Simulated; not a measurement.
# Ni12W3, r2SCAN: a self-consistent calculation at fixed positions

Program: an electronic-structure code (development build), plane waves with its own PAW datasets. The cell is a slab in vacuum. It was generated, and needn't be a real material.

## Input

Lengths are in Å, energies in eV and positions fractional. Keys for the starting density, mixing and convergence are left out.

```yaml
crystal:
  lattice:
    - [4.163926, 0.0, 0.0]
    - [-0.539148, -4.280917, 0.0]
    - [0.0, 0.0, 25.37276952]
  atoms:
    - { symbol: Ni, position: [0.537699, 0.895686, 0.35812865] }
    - { symbol: Ni, position: [0.325259, 0.126654, 0.4757417] }
    - { symbol: Ni, position: [0.099478, 0.368303, 0.59795488] }
    - { symbol: Ni, position: [0.787764, 0.445721, 0.33500482] }
    - { symbol: Ni, position: [0.546395, 0.674899, 0.4558201] }
    - { symbol: Ni, position: [0.384769, 0.926065, 0.57141533] }
    - { symbol: Ni, position: [0.318372, 0.318571, 0.38051077] }
    - { symbol: Ni, position: [0.083972, 0.560151, 0.50180981] }
    - { symbol: Ni, position: [0.905562, 0.842812, 0.61566981] }
    - { symbol: Ni, position: [0.049054, 0.795902, 0.4090442] }
    - { symbol: Ni, position: [0.885587, 0.039474, 0.52450737] }
    - { symbol: Ni, position: [0.627871, 0.292082, 0.64435513] }
    - { symbol: W, position: [0.812176, 0.219738, 0.43040064] }
    - { symbol: W, position: [0.604545, 0.487586, 0.55084507] }
    - { symbol: W, position: [0.423133, 0.731199, 0.66499518] }
kpoints:
  mp_grid: { grid: [4, 4, 1], shift: [0.0, 0.0, 0.0] }
magnetization:
  spin_polarized: false
scf:
  occupations: { method: fermi_dirac, width: 0.0477 }
  lower_state_search: "off"
hamiltonian:
  pseudopotentials: { kind: paw }
  xc: r2scan
efield:
  axis: 3
  dipole_correction: true
basis:
  ecutwfc: 500
```

## Result

- Free energy: -101326.1437 eV per cell, -6755.0762 eV per atom (its zero depends on the PAW datasets)
- Energy extrapolated to zero smearing: -101326.0887 eV per cell
- Valence electrons: 258
- k-points at the start of the run: 10
- Spin: not polarised

Electrons near each atom are the smooth valence density's integral over a sphere (radii in Å: Ni 1.38, W 1.40). The spheres may overlap, only waves up to 11 Å⁻¹ are summed, and the values aren't ionic charges.

| Atom | Electrons |
|---|---|
| Ni 1 | 17.79 |
| Ni 2 | 18.51 |
| Ni 3 | 18.35 |
| Ni 4 | 17.50 |
| Ni 5 | 18.32 |
| Ni 6 | 18.47 |
| Ni 7 | 18.14 |
| Ni 8 | 18.46 |
| Ni 9 | 18.35 |
| Ni 10 | 18.25 |
| Ni 11 | 18.41 |
| Ni 12 | 18.19 |
| W 13 | 12.93 |
| W 14 | 12.92 |
| W 15 | 12.44 |

Long-wave Fourier components of the smooth valence density, as the integral over the cell of the density times exp(-iG·r), in electrons:

| h k l | d, Å | Re | Im |
|---|---|---|---|
| 0 0 1 | 25.373 | -207 | -1.42 |
| 0 0 2 | 12.686 | 90.5 | 0.67 |
| 0 0 3 | 8.458 | 14.9 | 2.27 |
| 0 0 4 | 6.343 | -53.4 | -4.47 |
| 0 0 5 | 5.075 | 28.2 | 2.21 |
| 0 1 0 | 4.281 | -1.21 | 2.28 |
| 0 0 6 | 4.229 | 15.2 | 5.05 |
| 0 1 1 | 4.221 | -4.62 | 2.33 |
| 0 1 -1 | 4.221 | -1.81 | -7.51 |
| 1 0 0 | 4.131 | -9.47 | 3.99 |
| 1 0 1 | 4.078 | 3.85 | 6.12 |
| 1 0 -1 | 4.078 | -0.23 | 0.07 |
| 0 1 2 | 4.056 | 10.1 | -1.68 |
| 0 1 -2 | 4.056 | 11.8 | 8.48 |

This state isn't known to be the ground state. Spin polarisation was switched off, and a magnetic state may lie much lower.
